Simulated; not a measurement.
# PrSi2Os2, PBE: a self-consistent calculation at fixed positions

Program: an electronic-structure code (development build), plane waves with its own PAW datasets. The cell is strained, with displaced atoms. It was generated, and needn't be a real material.

## Input

Lengths are in Å, energies in eV and positions fractional. Keys for the starting density, mixing and convergence are left out.

```yaml
crystal:
  lattice:
    - [-0.037073, 4.095985, -0.128391]
    - [4.279398, -0.037073, -0.138299]
    - [2.285434, 2.181958, -5.051615]
  atoms:
    - { symbol: Pr, position: [0.991546, 0.05561, 0.995555] }
    - { symbol: Si, position: [0.33764, 0.41429, 0.26333] }
    - { symbol: Si, position: [0.667257, 0.573032, 0.757985] }
    - { symbol: Os, position: [0.723115, 0.235685, 0.503093] }
    - { symbol: Os, position: [0.287354, 0.767009, 0.457782] }
kpoints:
  mp_grid: { grid: [5, 5, 4], shift: [0.5, 0.0, 0.5] }
magnetization:
  spin_polarized: false
scf:
  occupations: { method: fermi_dirac }
  lower_state_search: "off"
hamiltonian:
  pseudopotentials: { kind: paw }
  xc: pbe
basis:
  ecutwfc: 420
```

## Result

- Free energy: -30977.0951 eV per cell, -6195.4190 eV per atom (its zero depends on the PAW datasets)
- Energy extrapolated to zero smearing: -30976.9205 eV per cell
- Valence electrons: 53
- k-points at the start of the run: 50
- Spin: not polarised

Electrons near each atom are the smooth valence density's integral over a sphere (radii in Å: Pr 1.40, Si 1.40, Os 1.40). The spheres may overlap, only waves up to 11 Å⁻¹ are summed, and the values aren't ionic charges.

| Atom | Electrons |
|---|---|
| Pr 1 | 10.52 |
| Si 2 | 4.28 |
| Si 3 | 3.85 |
| Os 4 | 15.07 |
| Os 5 | 15.15 |

Long-wave Fourier components of the smooth valence density, as the integral over the cell of the density times exp(-iG·r), in electrons:

| h k l | d, Å | Re | Im |
|---|---|---|---|
| 0 0 1 | 4.903 | -16.1 | -2.88 |
| 0 1 1 | 4.015 | 6.68 | -2.35 |
| 1 0 1 | 3.862 | 5.65 | 1.01 |
| 0 1 0 | 3.824 | 5.98 | -2.75 |
| 1 0 0 | 3.692 | 1.08 | 0.56 |
| 1 -1 0 | 2.985 | -11.2 | 2.54 |
| 1 1 1 | 2.924 | -10.3 | -2.98 |
| 0 1 2 | 2.683 | 2.93 | -2.21 |
| 1 0 2 | 2.636 | 6.51 | 0.64 |
| 1 1 2 | 2.618 | 19.4 | 2.13 |
| 1 -1 -1 | 2.550 | 17.6 | -0.60 |
| 1 -1 1 | 2.549 | 19.3 | 3.13 |
| 0 1 -1 | 2.516 | 0.93 | -1.03 |
| 1 0 -1 | 2.478 | 9.69 | -0.58 |

This state isn't known to be the ground state. Spin polarisation was switched off, and a magnetic state may lie much lower.
